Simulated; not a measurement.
# NaNiO2, HSE06: a self-consistent calculation at fixed positions

Program: an electronic-structure code (development build), plane waves with its own PAW datasets. The cell is a known structure type with other elements put in, at an estimated volume. It was generated, and needn't be a real material.

## Input

Lengths are in Å, energies in eV and positions fractional. Keys for the starting density, mixing and convergence are left out.

```yaml
crystal:
  lattice:
    - [1.416288, 2.453081, 0.0]
    - [-1.416288, 2.453081, 0.0]
    - [0.0, -1.635387, 5.227948]
  atoms:
    - { symbol: Na, position: [0.0, 0.0, 0.0] }
    - { symbol: Ni, position: [0.5, 0.5, 0.5], spin: 2.0 }
    - { symbol: O, position: [0.228, 0.228, 0.684] }
    - { symbol: O, position: [0.772, 0.772, 0.316] }
kpoints:
  mp_grid: { grid: [7, 7, 4], shift: [0, 0, 0] }
magnetization:
  spin_polarized: true
scf:
  occupations: { method: fermi_dirac }
hamiltonian:
  pseudopotentials: { kind: paw }
  xc: hse06
basis:
  ecutwfc: 420
```

## Result

- Free energy: -8458.3125 eV per cell, -2114.5781 eV per atom (its zero depends on the PAW datasets)
- Energy extrapolated to zero smearing: -8458.3036 eV per cell
- Valence electrons: 39
- k-points at the start of the run: 60
- Spin: collinear
- Total spin moment of the cell: about 1.0 μB

Electrons near each atom are the smooth valence density's integral over a sphere (radii in Å: Na 1.40, Ni 1.38, O 0.95). The spheres may overlap, only waves up to 11 Å⁻¹ are summed, and the values aren't ionic charges. The spin moments are the program's own, from other spheres that don't overlap.

| Atom | Electrons | Spin moment, μB |
|---|---|---|
| Na 1 | 8.64 | 0.01 |
| Ni 2 | 18.95 | 1.06 |
| O 3 | 5.78 | -0.05 |
| O 4 | 5.78 | -0.05 |

Long-wave Fourier components of the smooth valence density, as its integral over the cell times exp(-iG·r), in electrons:

| h k l | d, Å | Re | Im |
|---|---|---|---|
| 0 0 1 | 5.228 | -12.6 | 0.00 |
| 0 0 2 | 2.614 | 13.2 | 0.00 |
| 0 1 0 | 2.424 | -4.90 | 0.00 |
| 1 0 0 | 2.424 | -4.90 | 0.00 |
| 1 1 -1 | 2.424 | -4.90 | 0.00 |
| 0 1 -1 | 2.341 | 10.5 | 0.00 |
| 1 0 -1 | 2.341 | 10.5 | 0.00 |
| 1 1 0 | 2.341 | 10.5 | 0.00 |
| 0 1 1 | 2.080 | 21.7 | 0.00 |
| 1 0 1 | 2.080 | 21.7 | 0.00 |
| 1 1 -2 | 2.080 | 21.7 | 0.00 |
| 0 1 -2 | 1.932 | -1.32 | 0.00 |
| 1 0 -2 | 1.932 | -1.32 | 0.00 |
| 1 1 1 | 1.932 | -1.32 | 0.00 |

A later search on this cell and these settings reached a state 42 meV per atom lower, so the state above isn't the ground state.
